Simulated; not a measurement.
# O6Ti2B2, PBE: a self-consistent calculation at fixed positions

Program: an electronic-structure code (development build), plane waves with its own PAW datasets. The cell is strained, with displaced atoms. It was generated, and needn't be a real material.

## Input

Lengths are in Å, energies in eV and positions fractional. Keys for the starting density, mixing and convergence are left out.

```yaml
crystal:
  lattice:
    - [2.456371, 3.921585, 0.002193]
    - [-2.401207, 3.889736, 0.013075]
    - [-0.029994, -2.594369, 4.999319]
  atoms:
    - { symbol: O, position: [0.951101, 0.261894, 0.765643] }
    - { symbol: O, position: [0.55233, 0.941277, 0.753872] }
    - { symbol: O, position: [0.248299, 0.542951, 0.763553] }
    - { symbol: O, position: [0.044837, 0.763872, 0.258878] }
    - { symbol: O, position: [0.451435, 0.046983, 0.251958] }
    - { symbol: O, position: [0.756034, 0.438844, 0.247239] }
    - { symbol: Ti, position: [0.004571, 0.014646, 0.00082] }
    - { symbol: Ti, position: [0.534221, 0.521271, 0.511169] }
    - { symbol: B, position: [0.226564, 0.255554, 0.743619] }
    - { symbol: B, position: [0.757284, 0.735261, 0.251731] }
kpoints:
  mp_grid: { grid: [5, 5, 4], shift: [0.0, 0.5, 0.5] }
magnetization:
  spin_polarized: false
scf:
  occupations: { method: fermi_dirac }
  lower_state_search: "off"
hamiltonian:
  pseudopotentials: { kind: paw }
  xc: pbe
basis:
  ecutwfc: 420
```

## Result

- Free energy: -8725.3687 eV per cell, -872.5369 eV per atom (its zero depends on the PAW datasets)
- Energy extrapolated to zero smearing: -8725.2160 eV per cell
- Valence electrons: 66
- k-points at the start of the run: 50
- Spin: not polarised

Electrons near each atom are the smooth valence density's integral over a sphere (radii in Å: O 0.95, Ti 1.40, B 1.15). The spheres may overlap, only waves up to 11 Å⁻¹ are summed, and the values aren't ionic charges.

| Atom | Electrons |
|---|---|
| O 1 | 6.00 |
| O 2 | 5.82 |
| O 3 | 5.93 |
| O 4 | 5.88 |
| O 5 | 5.80 |
| O 6 | 5.96 |
| Ti 7 | 11.40 |
| Ti 8 | 11.38 |
| B 9 | 5.27 |
| B 10 | 5.01 |

Long-wave Fourier components of the smooth valence density, as its integral over the cell times exp(-iG·r), in electrons:

| h k l | d, Å | Re | Im |
|---|---|---|---|
| 0 0 1 | 5.004 | 0.78 | 0.55 |
| 1 0 0 | 3.998 | 0.82 | 1.82 |
| 0 1 0 | 3.961 | -0.12 | 0.17 |
| 1 1 -1 | 3.776 | 0.20 | 2.00 |
| 1 0 -1 | 3.635 | 9.54 | -1.41 |
| 0 1 -1 | 3.589 | 9.37 | -0.76 |
| 1 1 0 | 3.470 | 8.64 | -4.18 |
| 1 0 1 | 2.781 | 18.9 | -2.22 |
| 0 1 1 | 2.776 | 18.0 | -3.48 |
| 1 1 -2 | 2.701 | 18.9 | -1.92 |
| 0 0 2 | 2.502 | -12.8 | 1.04 |
| 1 0 -2 | 2.435 | -0.94 | -0.76 |
| 1 -1 0 | 2.429 | 2.65 | 0.26 |
| 0 1 -2 | 2.416 | 0.05 | -0.12 |

This state isn't known to be the ground state.
